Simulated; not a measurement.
# Zn2Ge2Eu2, PBE: a self-consistent calculation at fixed positions

Program: an electronic-structure code (development build), plane waves with its own PAW datasets. The cell is a known structure type with other elements put in, then strained and with its atoms displaced. It was generated, and needn't be a real material.

## Input

Lengths are in Å, energies in eV and positions fractional. Keys for the starting density, mixing and convergence are left out.

```yaml
crystal:
  lattice:
    - [2.189941, 3.789734, 0.005524]
    - [-2.212414, 3.802709, 0.038806]
    - [-0.066657, 0.051259, 8.74406]
  atoms:
    - { symbol: Zn, position: [0.318225, 0.299285, 0.24357] }
    - { symbol: Zn, position: [0.622114, 0.701665, 0.745875] }
    - { symbol: Ge, position: [0.386886, 0.268747, 0.730246] }
    - { symbol: Ge, position: [0.666053, 0.628866, 0.243786] }
    - { symbol: Eu, position: [0.02679, 0.977877, 0.99808] }
    - { symbol: Eu, position: [0.987784, 0.975215, 0.548157] }
kpoints:
  mp_grid: { grid: [5, 5, 2], shift: [0.0, 0.0, 0.0] }
magnetization:
  spin_polarized: false
scf:
  occupations: { method: fermi_dirac }
  lower_state_search: "off"
hamiltonian:
  pseudopotentials: { kind: paw }
  xc: pbe
basis:
  ecutwfc: 420
```

## Result

- Free energy: -32750.0138 eV per cell, -5458.3356 eV per atom (its zero depends on the PAW datasets)
- Energy extrapolated to zero smearing: -32749.1201 eV per cell
- Valence electrons: 86
- k-points at the start of the run: 26
- Spin: not polarised

Electrons near each atom are the smooth valence density's integral over a sphere (radii in Å: Zn 1.40, Ge 1.40, Eu 1.40). The spheres may overlap, only waves up to 11 Å⁻¹ are summed, and the values aren't ionic charges.

| Atom | Electrons |
|---|---|
| Zn 1 | 11.29 |
| Zn 2 | 11.53 |
| Ge 3 | 13.19 |
| Ge 4 | 12.93 |
| Eu 5 | 14.66 |
| Eu 6 | 14.77 |

Long-wave Fourier components of the smooth valence density, as its integral over the cell times exp(-iG·r), in electrons:

| h k l | d, Å | Re | Im |
|---|---|---|---|
| 0 0 1 | 8.743 | -0.27 | 4.76 |
| 0 0 2 | 4.371 | -19.8 | -12.0 |
| 0 1 0 | 3.818 | 8.28 | 0.45 |
| 1 0 0 | 3.799 | -1.77 | -0.75 |
| 1 1 0 | 3.796 | 2.28 | -1.22 |
| 0 1 1 | 3.523 | 0.48 | 10.4 |
| 1 1 1 | 3.497 | -4.06 | -0.69 |
| 1 0 -1 | 3.493 | 0.11 | 0.10 |
| 1 0 1 | 3.475 | 2.25 | -3.95 |
| 0 1 -1 | 3.475 | 0.22 | -8.54 |
| 1 1 -1 | 3.467 | 6.47 | -6.75 |
| 0 0 3 | 2.914 | 5.62 | 8.30 |
| 0 1 2 | 2.903 | 28.1 | 0.86 |
| 1 1 2 | 2.883 | 36.7 | 2.01 |

This state isn't known to be the ground state.
